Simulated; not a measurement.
# NdBi2Br3GaCl, PBE +U: a self-consistent calculation at fixed positions

Program: an electronic-structure code (development build), plane waves with its own PAW datasets. The cell is a crystal's, with a point defect. It was generated, and needn't be a real material.

## Input

Lengths are in Å, energies in eV and positions fractional. Keys for the starting density, mixing and convergence are left out.

```yaml
crystal:
  lattice:
    - [4.492085, -0.01438, 0.021869]
    - [-0.01438, 4.478874, -0.01965]
    - [0.050297, -0.045194, 10.350039]
  atoms:
    - { symbol: Nd, position: [0.011173, 0.983302, 0.009914], spin: 3.0 }
    - { symbol: Bi, position: [0.485748, 0.53596, 0.693931] }
    - { symbol: Bi, position: [0.478056, 0.51769, 0.275638] }
    - { symbol: Br, position: [0.482533, 0.978848, 0.866202] }
    - { symbol: Br, position: [0.977137, 0.487169, 0.836145] }
    - { symbol: Ga, position: [0.478142, 0.017811, 0.161834] }
    - { symbol: Br, position: [0.000137, 0.503015, 0.190359] }
    - { symbol: Cl, position: [0.958053, 0.010475, 0.515846] }
kpoints:
  mp_grid: { grid: [4, 4, 2], shift: [0.0, 0.0, 0.5] }
magnetization:
  spin_polarized: true
scf:
  occupations: { method: fermi_dirac }
hamiltonian:
  pseudopotentials: { kind: paw }
  xc: pbe
  hubbard:
    sites: [{ species: Nd, l: f, u_eff: 5.59 }]
    projectors: all-electron-ortho-atomic
basis:
  ecutwfc: 420
```

## Result

- Free energy: -45332.3053 eV per cell, -5666.5382 eV per atom (its zero depends on the PAW datasets)
- Energy extrapolated to zero smearing: -45332.2149 eV per cell
- Valence electrons: 85
- k-points at the start of the run: 16
- Spin: collinear
- Total spin moment of the cell: about 3.8 μB

Electrons near each atom are the smooth valence density's integral over a sphere (radii in Å: Nd 1.40, Bi 1.40, Br 1.40, Ga 1.40, Cl 1.28). The spheres may overlap, only waves up to 11 Å⁻¹ are summed, and the values aren't ionic charges. The spin moments are the program's own, from other spheres that don't overlap.

| Atom | Electrons | Spin moment, μB |
|---|---|---|
| Nd 1 | 11.82 | 3.08 |
| Bi 2 | 12.75 | 0.05 |
| Bi 3 | 13.24 | 0.01 |
| Br 4 | 6.38 | 0.00 |
| Br 5 | 6.31 | 0.00 |
| Ga 6 | 12.43 | 0.07 |
| Br 7 | 6.59 | 0.01 |
| Cl 8 | 6.10 | 0.01 |

Eigenvalues of the Hubbard occupation matrices (spin up; spin down):

- Nd 1 4f: 0.01 0.02 0.03 0.11 0.99 0.99 1.00; 0.01 0.01 0.01 0.01 0.01 0.01 0.03

Long-wave Fourier components of the smooth valence density, as its integral over the cell times exp(-iG·r), in electrons:

| h k l | d, Å | Re | Im |
|---|---|---|---|
| 0 0 1 | 10.349 | 15.7 | -7.18 |
| 0 0 2 | 5.175 | -15.7 | -10.2 |
| 1 0 0 | 4.492 | -13.2 | -3.13 |
| 0 1 0 | 4.479 | -0.24 | 3.40 |
| 1 0 1 | 4.135 | 2.62 | 3.63 |
| 0 1 -1 | 4.123 | 15.6 | 4.64 |
| 1 0 -1 | 4.106 | 6.81 | -7.95 |
| 0 1 1 | 4.097 | 11.6 | -4.84 |
| 0 0 3 | 3.450 | -4.03 | 6.20 |
| 1 0 2 | 3.409 | 25.8 | 9.73 |
| 0 1 -2 | 3.401 | 26.1 | 3.58 |
| 1 0 -2 | 3.376 | 28.1 | -4.34 |
| 0 1 2 | 3.372 | 25.6 | -6.29 |
| 1 -1 0 | 3.182 | 8.09 | 2.11 |

A later search on this cell and these settings reached a state 3.1 meV per atom lower, so the state above isn't the ground state. An open f shell has many self-consistent states, and a run often ends in a higher one.
